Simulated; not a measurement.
# SbAg3, a composed functional: a self-consistent calculation at fixed positions

Program: an electronic-structure code (development build), plane waves with its own PAW datasets. The cell is strained, with displaced atoms. It was generated, and needn't be a real material.

## Input

Lengths are in Å, energies in eV and positions fractional. Keys for the starting density, mixing and convergence are left out.

```yaml
crystal:
  lattice:
    - [3.025913, -0.036057, -0.008327]
    - [-0.063009, 5.309512, 0.058737]
    - [-0.013423, 0.054184, 4.852128]
  atoms:
    - { symbol: Sb, position: [0.998128, 0.929105, 0.96013] }
    - { symbol: Ag, position: [0.459589, 0.43506, 0.956934] }
    - { symbol: Ag, position: [0.117777, 0.6491, 0.494198] }
    - { symbol: Ag, position: [0.417432, 0.111059, 0.620889] }
kpoints:
  mp_grid: { grid: [4, 2, 2], shift: [0, 0, 0] }
magnetization:
  spin_polarized: false
scf:
  occupations: { method: fermi_dirac }
hamiltonian:
  pseudopotentials: { kind: paw }
  xc:
    exchange: pbe
    correlation: pbe
    exx: { coeff: 0.377, omega: 0.184 }
basis:
  ecutwfc: 420
```

## Result

The hybrid ran on the mesh above. Its free energy and density were then corrected to a 6×4×4 mesh, by adding the change that a PBE run showed between the two meshes.

- Free energy: -29274.5052 eV per cell, -7318.6263 eV per atom (its zero depends on the PAW datasets)
- Valence electrons: 72
- k-points at the start of the run: 12
- Spin: not polarised

Electrons near each atom are the smooth valence density's integral over a sphere (radii in Å: Sb 1.40, Ag 1.40). The spheres may overlap, only waves up to 11 Å⁻¹ are summed, and the values aren't ionic charges.

| Atom | Electrons |
|---|---|
| Sb 1 | 13.44 |
| Ag 2 | 18.19 |
| Ag 3 | 18.12 |
| Ag 4 | 18.55 |

Long-wave Fourier components of the smooth valence density, as its integral over the cell times exp(-iG·r), in electrons:

| h k l | d, Å | Re | Im |
|---|---|---|---|
| 0 1 0 | 5.307 | -1.16 | 1.47 |
| 0 0 1 | 4.851 | -0.69 | 17.7 |
| 0 1 1 | 3.621 | 4.03 | 0.55 |
| 0 1 -1 | 3.542 | -10.1 | -12.5 |
| 1 0 0 | 3.025 | -5.00 | -18.0 |
| 1 -1 0 | 2.655 | 3.35 | -18.1 |
| 0 2 0 | 2.654 | 11.4 | -7.63 |
| 1 1 0 | 2.602 | 6.01 | 23.6 |
| 1 0 -1 | 2.573 | -8.55 | 16.9 |
| 1 0 1 | 2.561 | 0.06 | 0.92 |
| 0 0 2 | 2.426 | 26.3 | -0.86 |
| 0 2 1 | 2.350 | 16.0 | 33.8 |
| 1 -1 -1 | 2.345 | 20.7 | 2.33 |
| 1 -1 1 | 2.314 | 35.5 | 6.61 |

This state isn't known to be the ground state.
